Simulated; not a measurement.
# La4O4Te2, PBE: a self-consistent calculation at fixed positions

Program: an electronic-structure code (development build), plane waves with its own PAW datasets. The cell is a slab in vacuum. It was generated, and needn't be a real material.

## Input

Lengths are in Å, energies in eV and positions fractional. Keys for the starting density, mixing and convergence are left out.

```yaml
crystal:
  lattice:
    - [4.211114, 0.0, 0.0]
    - [0.054852, -4.144341, 0.0]
    - [0.0, 0.0, 25.906394]
  atoms:
    - { symbol: La, position: [0.757219, 0.688775, 0.176695] }
    - { symbol: La, position: [0.285838, 0.219568, 0.41402] }
    - { symbol: La, position: [0.814429, 0.691207, 0.025267] }
    - { symbol: La, position: [0.187167, 0.264196, 0.272025] }
    - { symbol: O, position: [0.75152, 0.14295, 0.217791] }
    - { symbol: O, position: [0.279976, 0.673628, 0.491618] }
    - { symbol: O, position: [0.218729, 0.841894, 0.229109] }
    - { symbol: O, position: [0.794729, 0.232313, 0.486851] }
    - { symbol: Te, position: [0.192497, 0.230637, 0.108885] }
    - { symbol: Te, position: [0.79698, 0.738613, 0.347638] }
kpoints:
  mp_grid: { grid: [4, 4, 1], shift: [0.0, 0.5, 0.0] }
magnetization:
  spin_polarized: false
scf:
  occupations: { method: fermi_dirac }
  lower_state_search: "off"
hamiltonian:
  pseudopotentials: { kind: paw }
  xc: pbe
basis:
  ecutwfc: 420
```

## Result

- Free energy: -41233.5413 eV per cell, -4123.3541 eV per atom (its zero depends on the PAW datasets)
- Energy extrapolated to zero smearing: -41233.3963 eV per cell
- Valence electrons: 100
- k-points at the start of the run: 8
- Spin: not polarised

Electrons near each atom are the smooth valence density's integral over a sphere (radii in Å: La 1.40, O 0.95, Te 1.40). The spheres may overlap, only waves up to 11 Å⁻¹ are summed, and the values aren't ionic charges.

| Atom | Electrons |
|---|---|
| La 1 | 8.32 |
| La 2 | 8.06 |
| La 3 | 8.13 |
| La 4 | 8.40 |
| O 5 | 5.69 |
| O 6 | 5.18 |
| O 7 | 5.70 |
| O 8 | 5.20 |
| Te 9 | 14.18 |
| Te 10 | 14.24 |

Long-wave Fourier components of the smooth valence density, as its integral over the cell times exp(-iG·r), in electrons:

| h k l | d, Å | Re | Im |
|---|---|---|---|
| 0 0 1 | 25.906 | -2.19 | -63.2 |
| 0 0 2 | 12.953 | -3.02 | -2.69 |
| 0 0 3 | 8.636 | -6.33 | -12.4 |
| 0 0 4 | 6.477 | 3.22 | 1.01 |
| 0 0 5 | 5.181 | -3.14 | -3.50 |
| 0 0 6 | 4.318 | 6.39 | -4.64 |
| 1 0 0 | 4.211 | 13.1 | 0.34 |
| 1 0 1 | 4.156 | 4.49 | -9.70 |
| 1 0 -1 | 4.156 | 4.04 | 8.31 |
| 0 1 0 | 4.144 | 1.13 | -1.04 |
| 0 1 1 | 4.092 | -0.25 | -5.71 |
| 0 1 -1 | 4.092 | 1.08 | 2.03 |
| 1 0 2 | 4.005 | -9.43 | -4.39 |
| 1 0 -2 | 4.005 | 6.01 | 0.59 |

This state isn't known to be the ground state.
